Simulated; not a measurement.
# O6Ba4C2, a composed functional: a self-consistent calculation at fixed positions

Program: an electronic-structure code (development build), plane waves with its own PAW datasets. The cell is a known structure type with other elements put in, at an estimated volume. It was generated, and needn't be a real material.

## Input

Lengths are in Å, energies in eV and positions fractional. Keys for the starting density, mixing and convergence are left out.

```yaml
crystal:
  lattice:
    - [5.650781, 0.0, 0.0]
    - [2.82539, -4.938832, 0.0]
    - [0.827414, 0.0, -6.93889]
  atoms:
    - { symbol: O, position: [0.202, 0.596, 0.25] }
    - { symbol: O, position: [0.798, 0.404, 0.75] }
    - { symbol: Ba, position: [0.332, 0.336, 0.75] }
    - { symbol: Ba, position: [0.668, 0.664, 0.25] }
    - { symbol: O, position: [0.573, 0.21, 0.293] }
    - { symbol: O, position: [0.217, 0.21, 0.207] }
    - { symbol: O, position: [0.427, 0.79, 0.707] }
    - { symbol: O, position: [0.783, 0.79, 0.793] }
    - { symbol: Ba, position: [0.0, 0.0, 0.5] }
    - { symbol: Ba, position: [0.0, 0.0, 0.0] }
    - { symbol: C, position: [0.333, 0.334, 0.25] }
    - { symbol: C, position: [0.667, 0.666, 0.75] }
kpoints:
  mp_grid: { grid: [4, 4, 3], shift: [0.0, 0.0, 0.5] }
magnetization:
  spin_polarized: false
scf:
  occupations: { method: fermi_dirac }
  lower_state_search: "off"
hamiltonian:
  pseudopotentials: { kind: paw }
  xc: { exchange: rpbe, correlation: lda }
basis:
  ecutwfc: 420
```

## Result

- Free energy: -28070.5139 eV per cell, -2339.2095 eV per atom (its zero depends on the PAW datasets)
- Energy extrapolated to zero smearing: -28070.3938 eV per cell
- Valence electrons: 84
- k-points at the start of the run: 17
- Spin: not polarised

Electrons near each atom are the smooth valence density's integral over a sphere (radii in Å: O 0.95, Ba 1.40, C 1.06). The spheres may overlap, only waves up to 11 Å⁻¹ are summed, and the values aren't ionic charges.

| Atom | Electrons |
|---|---|
| O 1 | 6.02 |
| O 2 | 6.02 |
| Ba 3 | 7.52 |
| Ba 4 | 7.52 |
| O 5 | 6.08 |
| O 6 | 6.08 |
| O 7 | 6.08 |
| O 8 | 6.08 |
| Ba 9 | 7.60 |
| Ba 10 | 7.60 |
| C 11 | 6.35 |
| C 12 | 6.35 |

Long-wave Fourier components of the smooth valence density, as its integral over the cell times exp(-iG·r), in electrons:

| h k l | d, Å | Re | Im |
|---|---|---|---|
| 0 1 0 | 4.939 | -0.29 | 0.00 |
| 1 1 0 | 4.879 | -0.69 | 0.00 |
| 1 0 0 | 4.879 | -0.69 | 0.00 |
| 1 0 1 | 4.200 | -7.42 | 0.00 |
| 1 1 1 | 4.200 | 7.42 | 0.00 |
| 0 1 1 | 4.024 | -8.86 | 0.00 |
| 0 1 -1 | 4.024 | 8.86 | 0.00 |
| 1 0 -1 | 3.811 | 13.7 | 0.00 |
| 1 1 -1 | 3.811 | -13.7 | 0.00 |
| 0 0 2 | 3.469 | -31.0 | 0.00 |
| 1 0 2 | 2.976 | 8.22 | 0.00 |
| 1 1 2 | 2.976 | 8.22 | 0.00 |
| 1 2 0 | 2.840 | 12.3 | 0.00 |
| 1 -1 0 | 2.840 | 12.3 | 0.00 |

This state isn't known to be the ground state.
